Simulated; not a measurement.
# Tm2I6, PBE: a self-consistent calculation at fixed positions

Program: an electronic-structure code (development build), plane waves with its own PAW datasets. The cell is a slab in vacuum. It was generated, and needn't be a real material.

## Input

Lengths are in Å, energies in eV and positions fractional. Keys for the starting density, mixing and convergence are left out.

```yaml
crystal:
  lattice:
    - [7.217648, 0.0, 0.0]
    - [0.041151, 7.858076, 0.0]
    - [0.0, 0.0, 15.973957]
  atoms:
    - { symbol: Tm, position: [0.489764, 0.782338, 0.221371] }
    - { symbol: Tm, position: [0.009957, 0.653399, 0.1129] }
    - { symbol: I, position: [0.167603, 0.313823, 0.070389] }
    - { symbol: I, position: [0.668943, 0.456321, 0.164819] }
    - { symbol: I, position: [0.164565, 0.610977, 0.282021] }
    - { symbol: I, position: [0.346159, 0.109673, 0.274266] }
    - { symbol: I, position: [0.843294, 0.97721, 0.171304] }
    - { symbol: I, position: [0.356685, 0.831023, 0.060359] }
kpoints:
  mp_grid: { grid: [3, 3, 1], shift: [0.0, 0.5, 0.0] }
magnetization:
  spin_polarized: false
scf:
  occupations: { method: fermi_dirac }
  lower_state_search: "off"
hamiltonian:
  pseudopotentials: { kind: paw }
  xc: pbe
basis:
  ecutwfc: 420
```

## Result

- Free energy: -70908.3338 eV per cell, -8863.5417 eV per atom (its zero depends on the PAW datasets)
- Energy extrapolated to zero smearing: -70907.8383 eV per cell
- Valence electrons: 148
- k-points at the start of the run: 5
- Spin: not polarised

Electrons near each atom are the smooth valence density's integral over a sphere (radii in Å: Tm 1.40, I 1.40). The spheres may overlap, only waves up to 11 Å⁻¹ are summed, and the values aren't ionic charges.

| Atom | Electrons |
|---|---|
| Tm 1 | 20.87 |
| Tm 2 | 20.80 |
| I 3 | 15.05 |
| I 4 | 15.11 |
| I 5 | 15.14 |
| I 6 | 15.06 |
| I 7 | 15.11 |
| I 8 | 15.16 |

Long-wave Fourier components of the smooth valence density, as its integral over the cell times exp(-iG·r), in electrons:

| h k l | d, Å | Re | Im |
|---|---|---|---|
| 0 0 1 | 15.974 | 62.1 | -112 |
| 0 0 2 | 7.987 | -40.9 | -67.5 |
| 0 1 0 | 7.858 | -5.76 | 35.4 |
| 1 0 0 | 7.218 | -1.83 | -27.8 |
| 0 1 1 | 7.051 | 22.0 | 17.3 |
| 0 1 -1 | 7.051 | -35.2 | 12.2 |
| 1 0 1 | 6.577 | -4.93 | 0.04 |
| 1 0 -1 | 6.577 | 24.6 | -13.9 |
| 0 1 2 | 5.601 | 13.5 | -5.57 |
| 0 1 -2 | 5.601 | -24.7 | -23.0 |
| 1 0 2 | 5.355 | 29.6 | -16.9 |
| 1 0 -2 | 5.355 | 9.18 | 6.94 |
| 1 1 0 | 5.330 | -16.8 | -4.54 |
| 0 0 3 | 5.325 | -25.4 | -1.30 |

This state isn't known to be the ground state.
